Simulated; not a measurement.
# O8Hg4, a composed functional: a self-consistent calculation at fixed positions

Program: an electronic-structure code (development build), plane waves with its own PAW datasets. The cell is a known structure type with other elements put in, at an estimated volume. It was generated, and needn't be a real material.

## Input

Lengths are in Å, energies in eV and positions fractional. Keys for the starting density, mixing and convergence are left out.

```yaml
crystal:
  lattice:
    - [8.712516, 0.0, 0.0]
    - [0.0, 4.759322, 0.0]
    - [0.0, 0.0, 4.550749]
  atoms:
    - { symbol: O, position: [0.9926, 0.2697, 0.9324] }
    - { symbol: O, position: [0.0074, 0.7303, 0.4324] }
    - { symbol: O, position: [0.5074, 0.7697, 0.4324] }
    - { symbol: O, position: [0.4926, 0.2303, 0.9324] }
    - { symbol: O, position: [0.1186, 0.4458, 0.585] }
    - { symbol: O, position: [0.8814, 0.5542, 0.085] }
    - { symbol: O, position: [0.3814, 0.9458, 0.085] }
    - { symbol: O, position: [0.6186, 0.0542, 0.585] }
    - { symbol: Hg, position: [0.1529, 0.1016, 0.2606] }
    - { symbol: Hg, position: [0.8471, 0.8984, 0.7606] }
    - { symbol: Hg, position: [0.3471, 0.6016, 0.7606] }
    - { symbol: Hg, position: [0.6529, 0.3984, 0.2606] }
kpoints:
  mp_grid: { grid: [2, 4, 4], shift: [0.5, 0.5, 0.0] }
magnetization:
  spin_polarized: false
scf:
  occupations: { method: fermi_dirac }
  lower_state_search: "off"
hamiltonian:
  pseudopotentials: { kind: paw }
  xc: { exchange: r2scan, correlation: pbe }
basis:
  ecutwfc: 500
```

## Result

- Free energy: -59823.3525 eV per cell, -4985.2794 eV per atom (its zero depends on the PAW datasets)
- Energy extrapolated to zero smearing: -59823.2789 eV per cell
- Valence electrons: 128
- k-points at the start of the run: 6
- Spin: not polarised

Electrons near each atom are the smooth valence density's integral over a sphere (radii in Å: O 0.95, Hg 1.40). The spheres may overlap, only waves up to 11 Å⁻¹ are summed, and the values aren't ionic charges.

| Atom | Electrons |
|---|---|
| O 1 | 5.40 |
| O 2 | 5.40 |
| O 3 | 5.40 |
| O 4 | 5.40 |
| O 5 | 5.39 |
| O 6 | 5.39 |
| O 7 | 5.39 |
| O 8 | 5.39 |
| Hg 9 | 18.51 |
| Hg 10 | 18.51 |
| Hg 11 | 18.51 |
| Hg 12 | 18.51 |

Long-wave Fourier components of the smooth valence density, as its integral over the cell times exp(-iG·r), in electrons:

| h k l | d, Å | Re | Im |
|---|---|---|---|
| 2 0 0 | 4.356 | 0.88 | 0.00 |
| 1 1 0 | 4.177 | 11.5 | 0.00 |
| 1 -1 0 | 4.177 | 11.5 | 0.00 |
| 0 1 1 | 3.289 | -21.2 | -9.18 |
| 0 1 -1 | 3.289 | 21.2 | -9.18 |
| 2 1 0 | 3.213 | -33.8 | 0.00 |
| 2 -1 0 | 3.213 | 33.8 | 0.00 |
| 2 0 1 | 3.147 | -40.3 | 20.1 |
| 2 0 -1 | 3.147 | 40.3 | 20.1 |
| 1 1 1 | 3.077 | -39.3 | -7.53 |
| 1 1 -1 | 3.077 | 39.3 | -7.53 |
| 1 -1 1 | 3.077 | -39.3 | -7.53 |
| 1 -1 -1 | 3.077 | 39.3 | -7.53 |
| 2 1 1 | 2.625 | 15.8 | -14.3 |

This state isn't known to be the ground state.
